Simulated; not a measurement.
# FeMg2, HSE06: a self-consistent calculation at fixed positions

Program: an electronic-structure code (development build), plane waves with its own PAW datasets. The cell is a known structure type with other elements put in, at an estimated volume. It was generated, and needn't be a real material.

## Input

Lengths are in Å, energies in eV and positions fractional. Keys for the starting density, mixing and convergence are left out.

```yaml
crystal:
  lattice:
    - [0.0, 3.106122, 3.106122]
    - [3.106122, 0.0, 3.106122]
    - [3.106122, 3.106122, 0.0]
  atoms:
    - { symbol: Fe, position: [0.0, 0.0, 0.0], spin: 4.0 }
    - { symbol: Mg, position: [0.25, 0.25, 0.25] }
    - { symbol: Mg, position: [0.75, 0.75, 0.75] }
kpoints:
  mp_grid: { grid: [3, 3, 3], shift: [0, 0, 0] }
magnetization:
  spin_polarized: true
scf:
  occupations: { method: gaussian, width: 0.1355 }
hamiltonian:
  pseudopotentials: { kind: paw }
  xc: hse06
basis:
  ecutwfc: 420
```

## Result

The hybrid ran on the mesh above. Its free energy and density were then corrected to a 5×5×5 mesh, by adding the change that a PBE run showed between the two meshes.

- Free energy: -8325.7227 eV per cell, -2775.2409 eV per atom (its zero depends on the PAW datasets)
- Valence electrons: 36
- Spin: collinear
- Total spin moment of the cell: about 2.3 μB

Electrons near each atom are the smooth valence density's integral over a sphere (radii in Å: Fe 1.40, Mg 1.40). The spheres may overlap, only waves up to 11 Å⁻¹ are summed, and the values aren't ionic charges. The spin moments are the program's own, from other spheres that don't overlap.

| Atom | Electrons | Spin moment, μB |
|---|---|---|
| Fe 1 | 15.40 | 2.86 |
| Mg 2 | 9.05 | -0.04 |
| Mg 3 | 9.05 | -0.04 |

Long-wave Fourier components of the smooth valence density, as its integral over the cell times exp(-iG·r), in electrons:

| h k l | d, Å | Re | Im |
|---|---|---|---|
| 0 0 1 | 3.587 | 12.5 | 0.00 |
| 0 1 0 | 3.587 | 12.5 | 0.00 |
| 1 0 0 | 3.587 | 12.5 | 0.00 |
| 1 1 1 | 3.587 | 12.5 | 0.00 |
| 0 1 1 | 3.106 | -2.71 | 0.00 |
| 1 0 1 | 3.106 | -2.71 | 0.00 |
| 1 1 0 | 3.106 | -2.71 | 0.00 |
| 1 2 1 | 2.196 | 21.3 | 0.00 |
| 2 1 1 | 2.196 | 21.4 | 0.00 |
| 0 1 -1 | 2.196 | 21.3 | 0.00 |
| 1 0 -1 | 2.196 | 21.4 | 0.00 |
| 1 1 2 | 2.196 | 21.3 | 0.00 |
| 1 -1 0 | 2.196 | 21.4 | 0.00 |
| 1 1 -1 | 1.873 | 7.91 | 0.00 |

This state isn't known to be the ground state.
